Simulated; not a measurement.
# Hf2Au, a composed functional: a self-consistent calculation at fixed positions

Program: an electronic-structure code (development build), plane waves with its own PAW datasets. The cell matches entry 1510176 of the Crystallography Open Database, at 1.031 times its volume per atom.

## Input

Lengths are in Å, energies in eV and positions fractional. Keys for the starting density, mixing and convergence are left out.

```yaml
crystal:
  lattice:
    - [0.0, 3.264089, 0.0]
    - [3.264089, 0.0, 0.0]
    - [1.632045, 1.632045, -5.86246]
  atoms:
    - { symbol: Hf, position: [0.34, 0.34, 0.32] }
    - { symbol: Hf, position: [0.66, 0.66, 0.68] }
    - { symbol: Au, position: [0.0, 0.0, 0.0] }
kpoints:
  mp_grid: { grid: [6, 6, 3], shift: [0.0, 0.0, 0.0] }
magnetization:
  spin_polarized: false
scf:
  occupations: { method: gaussian, width: 0.0176 }
  lower_state_search: "off"
hamiltonian:
  pseudopotentials: { kind: paw }
  xc: { exchange: { rpw86: 0.39, rpbe: 0.61 }, correlation: lyp }
basis:
  ecutwfc: 420
```

## Result

- Free energy: -44665.6544 eV per cell, -14888.5515 eV per atom (its zero depends on the PAW datasets)
- Energy extrapolated to zero smearing: -44665.6542 eV per cell
- Valence electrons: 71
- k-points at the start of the run: 34
- Spin: not polarised

Electrons near each atom are the smooth valence density's integral over a sphere (radii in Å: Hf 1.40, Au 1.40). The spheres may overlap, only waves up to 11 Å⁻¹ are summed, and the values aren't ionic charges.

| Atom | Electrons |
|---|---|
| Hf 1 | 23.95 |
| Hf 2 | 23.95 |
| Au 3 | 18.01 |

Long-wave Fourier components of the smooth valence density, as its integral over the cell times exp(-iG·r), in electrons:

| h k l | d, Å | Re | Im |
|---|---|---|---|
| 0 0 1 | 5.862 | -3.10 | 0.00 |
| 0 1 0 | 3.144 | -6.93 | 0.00 |
| 1 0 0 | 3.144 | -6.93 | 0.00 |
| 0 1 1 | 3.144 | -6.93 | 0.00 |
| 1 0 1 | 3.144 | -6.93 | 0.00 |
| 0 0 2 | 2.931 | -10.2 | 0.00 |
| 0 1 -1 | 2.505 | 39.7 | 0.00 |
| 1 0 2 | 2.505 | 39.8 | 0.00 |
| 1 0 -1 | 2.505 | 39.7 | 0.00 |
| 0 1 2 | 2.505 | 39.8 | 0.00 |
| 1 -1 0 | 2.308 | 36.9 | 0.00 |
| 1 1 1 | 2.308 | 36.9 | 0.00 |
| 1 1 0 | 2.148 | -3.25 | 0.00 |
| 1 -1 1 | 2.148 | -3.25 | 0.00 |

This state isn't known to be the ground state.
